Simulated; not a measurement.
# O4Pt4H4Be4, r2SCAN: a self-consistent calculation at fixed positions

Program: an electronic-structure code (development build), plane waves with its own PAW datasets. The cell is a known structure type with other elements put in, at an estimated volume. It was generated, and needn't be a real material.

## Input

Lengths are in Å, energies in eV and positions fractional. Keys for the starting density, mixing and convergence are left out.

```yaml
crystal:
  lattice:
    - [4.473927, 0.0, 0.0]
    - [0.0, 5.336621, 0.0]
    - [0.0, 0.0, 6.181285]
  atoms:
    - { symbol: O, position: [0.5348, 0.0965, 0.1222] }
    - { symbol: O, position: [0.9652, 0.9035, 0.6222] }
    - { symbol: O, position: [0.0348, 0.4035, 0.8778] }
    - { symbol: O, position: [0.4652, 0.5965, 0.3778] }
    - { symbol: Pt, position: [0.4099, 0.1076, 0.6233] }
    - { symbol: Pt, position: [0.0901, 0.8924, 0.1233] }
    - { symbol: Pt, position: [0.9099, 0.3924, 0.3767] }
    - { symbol: Pt, position: [0.5901, 0.6076, 0.8767] }
    - { symbol: H, position: [0.3565, 0.0076, 0.1305] }
    - { symbol: H, position: [0.1435, 0.9924, 0.6305] }
    - { symbol: H, position: [0.8565, 0.4924, 0.8695] }
    - { symbol: H, position: [0.6435, 0.5076, 0.3695] }
    - { symbol: Be, position: [0.2459, 0.5066, 0.6159] }
    - { symbol: Be, position: [0.2541, 0.4934, 0.1159] }
    - { symbol: Be, position: [0.7459, 0.9934, 0.3841] }
    - { symbol: Be, position: [0.7541, 0.0066, 0.8841] }
kpoints:
  mp_grid: { grid: [4, 4, 3], shift: [0.0, 0.0, 0.0] }
magnetization:
  spin_polarized: false
scf:
  occupations: { method: fermi_dirac }
  lower_state_search: "off"
hamiltonian:
  pseudopotentials: { kind: paw }
  xc: r2scan
basis:
  ecutwfc: 500
```

## Result

- Free energy: -52842.9128 eV per cell, -3302.6821 eV per atom (its zero depends on the PAW datasets)
- Energy extrapolated to zero smearing: -52842.8610 eV per cell
- Valence electrons: 108
- k-points at the start of the run: 18
- Spin: not polarised

Electrons near each atom are the smooth valence density's integral over a sphere (radii in Å: O 0.95, Pt 1.40, H 0.66, Be 1.31). The spheres may overlap, only waves up to 11 Å⁻¹ are summed, and the values aren't ionic charges.

| Atom | Electrons |
|---|---|
| O 1 | 5.90 |
| O 2 | 5.90 |
| O 3 | 5.90 |
| O 4 | 5.90 |
| Pt 5 | 17.44 |
| Pt 6 | 17.44 |
| Pt 7 | 17.44 |
| Pt 8 | 17.44 |
| H 9 | 1.58 |
| H 10 | 1.58 |
| H 11 | 1.58 |
| H 12 | 1.58 |
| Be 13 | 2.52 |
| Be 14 | 2.52 |
| Be 15 | 2.52 |
| Be 16 | 2.52 |

Long-wave Fourier components of the smooth valence density, as its integral over the cell times exp(-iG·r), in electrons:

| h k l | d, Å | Re | Im |
|---|---|---|---|
| 0 1 1 | 4.039 | 0.00 | 15.8 |
| 0 1 -1 | 4.039 | 0.00 | 15.8 |
| 1 0 1 | 3.624 | 0.00 | -15.5 |
| 1 0 -1 | 3.624 | 0.00 | 15.5 |
| 1 1 0 | 3.429 | 0.00 | -16.1 |
| 1 -1 0 | 3.429 | 0.00 | -16.1 |
| 0 0 2 | 3.091 | 1.77 | 0.00 |
| 1 1 1 | 2.998 | 9.39 | -11.8 |
| 1 1 -1 | 2.998 | 9.39 | 11.8 |
| 1 -1 1 | 2.998 | 9.39 | 11.8 |
| 1 -1 -1 | 2.998 | 9.39 | -11.8 |
| 0 1 2 | 2.675 | 0.00 | -44.5 |
| 0 1 -2 | 2.675 | 0.00 | 44.5 |
| 0 2 0 | 2.668 | 17.7 | 0.00 |

This state isn't known to be the ground state.
